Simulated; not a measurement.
# C2H5Br, r2SCAN: a self-consistent calculation at fixed positions

Program: an electronic-structure code (development build), plane waves with its own PAW datasets. The system is an isolated atom, molecule or cluster in a periodic box.

## Input

Lengths are in Å, energies in eV and positions fractional. Keys for the starting density, mixing and convergence are left out.

```yaml
crystal:
  lattice:
    - [9.548861, 0.0, 0.0]
    - [0.0, 9.298133, 0.0]
    - [0.0, 0.0, 9.58036]
  atoms:
    - { symbol: C, position: [0.553142316, 0.462461037, 0.570814676] }
    - { symbol: C, position: [0.521246494, 0.483004121, 0.420872605] }
    - { symbol: H, position: [0.631195363, 0.388038294, 0.58659412] }
    - { symbol: H, position: [0.475064592, 0.42652653, 0.632407919] }
    - { symbol: H, position: [0.58637323, 0.573511312, 0.612468984] }
    - { symbol: Br, position: [0.368804637, 0.621250395, 0.390619899] }
    - { symbol: H, position: [0.470733897, 0.378749605, 0.37888833] }
    - { symbol: H, position: [0.611455348, 0.523005014, 0.367592081] }
kpoints:
  mp_grid: { grid: [1, 1, 1], shift: [0.0, 0.0, 0.0] }
magnetization:
  spin_polarized: false
scf:
  occupations: { method: fermi_dirac, width: 0.0121 }
  lower_state_search: "off"
hamiltonian:
  pseudopotentials: { kind: paw }
  xc: r2scan
basis:
  ecutwfc: 500
```

## Result

- Free energy: -3376.7910 eV per cell, -422.0989 eV per atom (its zero depends on the PAW datasets)
- Energy extrapolated to zero smearing: -3376.7910 eV per cell
- Valence electrons: 20
- k-points at the start of the run: 1
- Spin: not polarised

Electrons near each atom are the smooth valence density's integral over a sphere (radii in Å: C 1.06, H 0.66, Br 1.40). The spheres may overlap, only waves up to 11 Å⁻¹ are summed, and the values aren't ionic charges.

| Atom | Electrons |
|---|---|
| C 1 | 4.81 |
| C 2 | 4.43 |
| H 3 | 0.96 |
| H 4 | 0.99 |
| H 5 | 0.81 |
| Br 6 | 6.19 |
| H 7 | 0.81 |
| H 8 | 0.91 |

Long-wave Fourier components of the smooth valence density, as its integral over the cell times exp(-iG·r), in electrons:

| h k l | d, Å | Re | Im |
|---|---|---|---|
| 0 0 1 | 9.580 | -15.2 | -3.81 |
| 1 0 0 | 9.549 | -15.7 | -1.63 |
| 0 1 0 | 9.298 | -16.1 | 2.12 |
| 1 0 1 | 6.763 | 8.80 | 3.24 |
| 1 0 -1 | 6.763 | 15.4 | -1.61 |
| 0 1 1 | 6.672 | 15.1 | 1.24 |
| 0 1 -1 | 6.672 | 9.60 | -3.76 |
| 1 1 0 | 6.662 | 16.3 | -0.38 |
| 1 -1 0 | 6.662 | 9.63 | 1.05 |
| 1 1 1 | 5.469 | -12.0 | -2.67 |
| 1 1 -1 | 5.469 | -13.0 | 3.40 |
| 1 -1 1 | 5.469 | -3.67 | -0.34 |
| 1 -1 -1 | 5.469 | -11.6 | -0.15 |
| 0 0 2 | 4.790 | 5.16 | 4.17 |

This state isn't known to be the ground state.
